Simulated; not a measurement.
# Bi4S4Br4, a composed functional: a self-consistent calculation at fixed positions

Program: an electronic-structure code (development build), plane waves with its own PAW datasets. The cell is disordered. It was generated, and needn't be a real material.

## Input

Lengths are in Å, energies in eV and positions fractional. Keys for the starting density, mixing and convergence are left out.

```yaml
crystal:
  lattice:
    - [6.558531, -0.311548, -0.509977]
    - [-1.366062, 6.888869, -1.132736]
    - [-1.352476, -0.816122, 7.496269]
  atoms:
    - { symbol: Bi, position: [0.755998, 0.953732, 0.414844] }
    - { symbol: Bi, position: [0.446374, 0.12219, 0.099454] }
    - { symbol: Bi, position: [0.246327, 0.886177, 0.40826] }
    - { symbol: Bi, position: [0.473861, 0.750433, 0.764234] }
    - { symbol: S, position: [0.504862, 0.508437, 0.396724] }
    - { symbol: S, position: [0.99807, 0.056733, 0.155191] }
    - { symbol: S, position: [0.865256, 0.110667, 0.824455] }
    - { symbol: S, position: [0.207125, 0.451118, 0.010083] }
    - { symbol: Br, position: [0.952519, 0.715048, 0.876528] }
    - { symbol: Br, position: [0.65136, 0.580697, 0.080321] }
    - { symbol: Br, position: [0.975685, 0.43713, 0.264199] }
    - { symbol: Br, position: [0.034279, 0.395031, 0.628541] }
kpoints:
  mp_grid: { grid: [3, 3, 3], shift: [0.5, 0.5, 0.0] }
magnetization:
  spin_polarized: false
scf:
  occupations: { method: fermi_dirac }
  lower_state_search: "off"
hamiltonian:
  pseudopotentials: { kind: paw }
  xc: { exchange: slater, correlation: lda }
basis:
  ecutwfc: 420
```

## Result

- Free energy: -62592.5867 eV per cell, -5216.0489 eV per atom (its zero depends on the PAW datasets)
- Energy extrapolated to zero smearing: -62592.4343 eV per cell
- Valence electrons: 112
- k-points at the start of the run: 14
- Spin: not polarised

Electrons near each atom are the smooth valence density's integral over a sphere (radii in Å: Bi 1.40, S 1.32, Br 1.40). The spheres may overlap, only waves up to 11 Å⁻¹ are summed, and the values aren't ionic charges.

| Atom | Electrons |
|---|---|
| Bi 1 | 12.66 |
| Bi 2 | 12.61 |
| Bi 3 | 12.71 |
| Bi 4 | 12.64 |
| S 5 | 4.99 |
| S 6 | 5.06 |
| S 7 | 5.03 |
| S 8 | 4.94 |
| Br 9 | 5.98 |
| Br 10 | 6.03 |
| Br 11 | 5.98 |
| Br 12 | 5.97 |

Long-wave Fourier components of the smooth valence density, as its integral over the cell times exp(-iG·r), in electrons:

| h k l | d, Å | Re | Im |
|---|---|---|---|
| 0 0 1 | 7.089 | 0.58 | -11.8 |
| 0 1 0 | 6.619 | 13.5 | 12.4 |
| 1 0 0 | 6.095 | -5.60 | -1.09 |
| 0 1 -1 | 5.767 | 2.87 | -0.89 |
| 1 0 -1 | 5.561 | -3.43 | -0.74 |
| 1 -1 0 | 5.343 | -5.05 | 11.8 |
| 1 -1 -1 | 4.340 | 20.5 | -7.55 |
| 0 1 1 | 4.249 | -17.4 | -18.2 |
| 1 -1 1 | 4.197 | -12.3 | -11.1 |
| 1 1 -1 | 4.181 | -16.9 | 1.85 |
| 1 0 1 | 4.039 | -5.72 | -1.34 |
| 1 1 0 | 3.939 | -3.23 | -5.75 |
| 0 1 -2 | 3.602 | 23.5 | -12.6 |
| 1 0 -2 | 3.591 | 3.29 | -7.23 |

This state isn't known to be the ground state.
